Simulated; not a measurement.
# Si2, PBE: a self-consistent calculation at fixed positions

Program: an electronic-structure code (development build), plane waves with its own PAW datasets. The system is an isolated atom, molecule or cluster in a periodic box.

## Input

Lengths are in Å, energies in eV and positions fractional. Keys for the starting density, mixing and convergence are left out.

```yaml
crystal:
  lattice:
    - [12.588278, 0.0, 0.0]
    - [0.0, 11.261972, 0.0]
    - [0.0, 0.0, 10.081409]
  atoms:
    - { symbol: Si, position: [0.057956, 0.820948, 0.10778] }
    - { symbol: Si, position: [0.0033, 0.690253, 0.959904] }
kpoints:
  mp_grid: { grid: [1, 1, 1], shift: [0.0, 0.0, 0.0] }
magnetization:
  spin_polarized: false
scf:
  occupations: { method: fermi_dirac }
  lower_state_search: "off"
hamiltonian:
  pseudopotentials: { kind: paw }
  xc: pbe
basis:
  ecutwfc: 420
```

## Result

- Free energy: -1265.7926 eV per cell, -632.8963 eV per atom (its zero depends on the PAW datasets)
- Energy extrapolated to zero smearing: -1265.6018 eV per cell
- Valence electrons: 8
- k-points at the start of the run: 1
- Spin: not polarised

Electrons near each atom are the smooth valence density's integral over a sphere (radii in Å: Si 1.40). The spheres may overlap, only waves up to 11 Å⁻¹ are summed, and the values aren't ionic charges.

| Atom | Electrons |
|---|---|
| Si 1 | 2.92 |
| Si 2 | 2.92 |

Long-wave Fourier components of the smooth valence density, as its integral over the cell times exp(-iG·r), in electrons:

| h k l | d, Å | Re | Im |
|---|---|---|---|
| 1 0 0 | 12.588 | 7.15 | -1.39 |
| 0 1 0 | 11.262 | 0.23 | 6.64 |
| 0 0 1 | 10.081 | 6.18 | -1.33 |
| 1 1 0 | 8.393 | 1.26 | 5.45 |
| 1 -1 0 | 8.393 | -1.02 | -6.43 |
| 1 0 1 | 7.869 | 4.84 | -2.07 |
| 1 0 -1 | 7.869 | 6.26 | 0.13 |
| 0 1 1 | 7.511 | 1.02 | 4.01 |
| 0 1 -1 | 7.511 | -1.13 | 6.31 |
| 1 1 1 | 6.450 | 1.29 | 2.74 |
| 1 1 -1 | 6.450 | 0.09 | 5.90 |
| 1 -1 1 | 6.450 | -2.10 | -5.40 |
| 1 -1 -1 | 6.450 | 0.25 | -4.53 |
| 2 0 0 | 6.294 | 5.11 | -2.07 |

This state isn't known to be the ground state.
